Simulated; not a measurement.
# Sb2Te2Ba, a composed functional: a self-consistent calculation at fixed positions

Program: an electronic-structure code (development build), plane waves with its own PAW datasets. The cell is a known structure type with other elements put in, then strained and with its atoms displaced. It was generated, and needn't be a real material.

## Input

Lengths are in Å, energies in eV and positions fractional. Keys for the starting density, mixing and convergence are left out.

```yaml
crystal:
  lattice:
    - [2.518706, 4.362342, -0.059319]
    - [-2.726346, 4.482223, -0.048678]
    - [-0.017999, -0.10546, 9.025741]
  atoms:
    - { symbol: Sb, position: [0.317784, 0.394451, 0.279118] }
    - { symbol: Sb, position: [0.651829, 0.66488, 0.742573] }
    - { symbol: Te, position: [0.319561, 0.355441, 0.678137] }
    - { symbol: Te, position: [0.685448, 0.676102, 0.383259] }
    - { symbol: Ba, position: [0.028024, 0.96786, 0.01863] }
kpoints:
  mp_grid: { grid: [4, 4, 2], shift: [0.5, 0.5, 0.5] }
magnetization:
  spin_polarized: false
scf:
  occupations: { method: fermi_dirac, width: 0.1028 }
  lower_state_search: "off"
hamiltonian:
  pseudopotentials: { kind: paw }
  xc: { exchange: { rpbe: 0.73, pbe: 0.27 }, correlation: pbesol }
basis:
  ecutwfc: 420
```

## Result

- Free energy: -32962.4473 eV per cell, -6592.4895 eV per atom (its zero depends on the PAW datasets)
- Energy extrapolated to zero smearing: -32962.4021 eV per cell
- Valence electrons: 72
- k-points at the start of the run: 16
- Spin: not polarised

Electrons near each atom are the smooth valence density's integral over a sphere (radii in Å: Sb 1.40, Te 1.40, Ba 1.40). The spheres may overlap, only waves up to 11 Å⁻¹ are summed, and the values aren't ionic charges.

| Atom | Electrons |
|---|---|
| Sb 1 | 13.00 |
| Sb 2 | 13.00 |
| Te 3 | 14.02 |
| Te 4 | 13.99 |
| Ba 5 | 7.30 |

Long-wave Fourier components of the smooth valence density, as its integral over the cell times exp(-iG·r), in electrons:

| h k l | d, Å | Re | Im |
|---|---|---|---|
| 0 0 1 | 9.024 | -12.3 | 2.63 |
| 0 1 0 | 4.602 | -22.7 | 5.34 |
| 0 0 2 | 4.512 | -22.9 | 4.34 |
| 1 0 0 | 4.418 | -15.8 | -1.98 |
| 1 1 0 | 4.418 | -15.1 | 2.41 |
| 0 1 -1 | 4.114 | 14.5 | -1.20 |
| 0 1 1 | 4.086 | 13.3 | -2.50 |
| 1 1 -1 | 4.006 | 8.43 | 2.96 |
| 1 0 -1 | 3.994 | 13.6 | 0.95 |
| 1 0 1 | 3.943 | 9.34 | -6.57 |
| 1 1 1 | 3.931 | 18.3 | -1.47 |
| 0 1 -2 | 3.235 | 30.7 | 6.52 |
| 0 1 2 | 3.209 | 6.66 | 1.16 |
| 1 1 -2 | 3.195 | 1.19 | -1.97 |

This state isn't known to be the ground state.
